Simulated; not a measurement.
# OH, PBE: a self-consistent calculation at fixed positions

Program: an electronic-structure code (development build), plane waves with its own PAW datasets. The system is an isolated atom, molecule or cluster in a periodic box.

## Input

Lengths are in Å, energies in eV and positions fractional. Keys for the starting density, mixing and convergence are left out.

```yaml
crystal:
  lattice:
    - [9.031084, 0.0, 0.0]
    - [0.0, 8.514033, 0.0]
    - [0.0, 0.0, 9.434702]
  atoms:
    - { symbol: O, position: [0.519986202, 0.507856774, 0.544051452], spin: 1.0 }
    - { symbol: H, position: [0.480013798, 0.492143226, 0.455948548], spin: 0.0 }
kpoints:
  mp_grid: { grid: [1, 1, 1], shift: [0.0, 0.0, 0.0] }
magnetization:
  spin_polarized: true
scf:
  occupations: { method: fermi_dirac }
hamiltonian:
  pseudopotentials: { kind: paw }
  xc: pbe
basis:
  ecutwfc: 420
```

## Result

- Free energy: -580.1000 eV per cell, -290.0500 eV per atom (its zero depends on the PAW datasets)
- Energy extrapolated to zero smearing: -580.0934 eV per cell
- Valence electrons: 7
- k-points at the start of the run: 1
- Spin: collinear
- Total spin moment of the cell: about 1.0 μB

Electrons near each atom are the smooth valence density's integral over a sphere (radii in Å: O 0.95, H 0.66). The spheres may overlap, only waves up to 11 Å⁻¹ are summed, and the values aren't ionic charges. The spin moments are the program's own, from other spheres that don't overlap.

| Atom | Electrons | Spin moment, μB |
|---|---|---|
| O 1 | 5.54 | 0.28 |
| H 2 | 1.20 | 0.00 |

Long-wave Fourier components of the smooth valence density, as its integral over the cell times exp(-iG·r), in electrons:

| h k l | d, Å | Re | Im |
|---|---|---|---|
| 0 0 1 | 9.435 | -6.47 | 1.50 |
| 1 0 0 | 9.031 | -6.62 | 0.68 |
| 0 1 0 | 8.514 | -6.68 | 0.27 |
| 1 0 1 | 6.524 | 5.93 | -2.05 |
| 1 0 -1 | 6.524 | 6.32 | 0.78 |
| 0 1 1 | 6.321 | 6.10 | -1.68 |
| 0 1 -1 | 6.321 | 6.27 | 1.18 |
| 1 1 0 | 6.195 | 6.28 | -0.90 |
| 1 -1 0 | 6.195 | 6.40 | -0.40 |
| 1 1 1 | 5.178 | -5.55 | 2.18 |
| 1 1 -1 | 5.178 | -6.07 | -0.50 |
| 1 -1 1 | 5.178 | -5.81 | 1.74 |
| 1 -1 -1 | 5.178 | -6.03 | -1.00 |
| 0 0 2 | 4.717 | 5.10 | -2.55 |

This state isn't known to be the ground state.
